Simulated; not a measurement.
# K5F5Sb, a composed functional: a self-consistent calculation at fixed positions

Program: an electronic-structure code (development build), plane waves with its own PAW datasets. The cell is a known structure type with other elements put in, at an estimated volume. It was generated, and needn't be a real material.

## Input

Lengths are in Å, energies in eV and positions fractional. Keys for the starting density, mixing and convergence are left out.

```yaml
crystal:
  lattice:
    - [0.0, 5.15617, 0.0]
    - [6.292495, -2.578085, 0.0]
    - [2.445441, 0.0, -7.08602]
  atoms:
    - { symbol: K, position: [0.307, 0.614, 0.853] }
    - { symbol: K, position: [0.693, 0.386, 0.147] }
    - { symbol: F, position: [0.1426, 0.2852, 0.1736] }
    - { symbol: F, position: [0.8574, 0.7148, 0.8264] }
    - { symbol: Sb, position: [0.0, 0.0, 0.0] }
    - { symbol: F, position: [0.1576, 0.3152, 0.686] }
    - { symbol: F, position: [0.8424, 0.6848, 0.314] }
    - { symbol: K, position: [0.0, 0.0, 0.5] }
    - { symbol: K, position: [0.286, 0.572, 0.346] }
    - { symbol: K, position: [0.714, 0.428, 0.654] }
    - { symbol: F, position: [0.5, 0.0, 0.0] }
kpoints:
  mp_grid: { grid: [4, 3, 3], shift: [0.0, 0.5, 0.0] }
magnetization:
  spin_polarized: false
scf:
  occupations: { method: gaussian, width: 0.0254 }
  lower_state_search: "off"
hamiltonian:
  pseudopotentials: { kind: paw }
  xc: { exchange: pbe, correlation: pbe }
basis:
  ecutwfc: 420
```

## Result

- Free energy: -18220.9043 eV per cell, -1656.4458 eV per atom (its zero depends on the PAW datasets)
- Energy extrapolated to zero smearing: -18220.9023 eV per cell
- Valence electrons: 95
- k-points at the start of the run: 19
- Spin: not polarised

Electrons near each atom are the smooth valence density's integral over a sphere (radii in Å: K 1.40, F 0.96, Sb 1.40). The spheres may overlap, only waves up to 11 Å⁻¹ are summed, and the values aren't ionic charges.

| Atom | Electrons |
|---|---|
| K 1 | 7.89 |
| K 2 | 7.89 |
| F 3 | 6.70 |
| F 4 | 6.70 |
| Sb 5 | 12.82 |
| F 6 | 6.68 |
| F 7 | 6.68 |
| K 8 | 7.89 |
| K 9 | 7.89 |
| K 10 | 7.89 |
| F 11 | 6.61 |

Long-wave Fourier components of the smooth valence density, as its integral over the cell times exp(-iG·r), in electrons:

| h k l | d, Å | Re | Im |
|---|---|---|---|
| 0 0 1 | 7.086 | 13.8 | 0.00 |
| 0 1 0 | 5.948 | -5.87 | 0.00 |
| 0 1 1 | 5.530 | 10.7 | 0.00 |
| 1 0 0 | 4.731 | 19.4 | 0.00 |
| 1 -1 0 | 4.731 | 19.4 | 0.00 |
| 1 0 1 | 4.194 | -1.51 | 0.00 |
| 1 -1 -1 | 4.194 | -1.50 | 0.00 |
| 0 1 -1 | 3.963 | 14.3 | 0.00 |
| 1 0 -1 | 3.718 | -2.10 | 0.00 |
| 1 -1 1 | 3.718 | -2.10 | 0.00 |
| 0 1 2 | 3.604 | 3.20 | 0.00 |
| 0 0 2 | 3.543 | -0.70 | 0.00 |
| 1 1 1 | 3.196 | -0.15 | 0.00 |
| 1 -2 -1 | 3.196 | -0.14 | 0.00 |

This state isn't known to be the ground state.
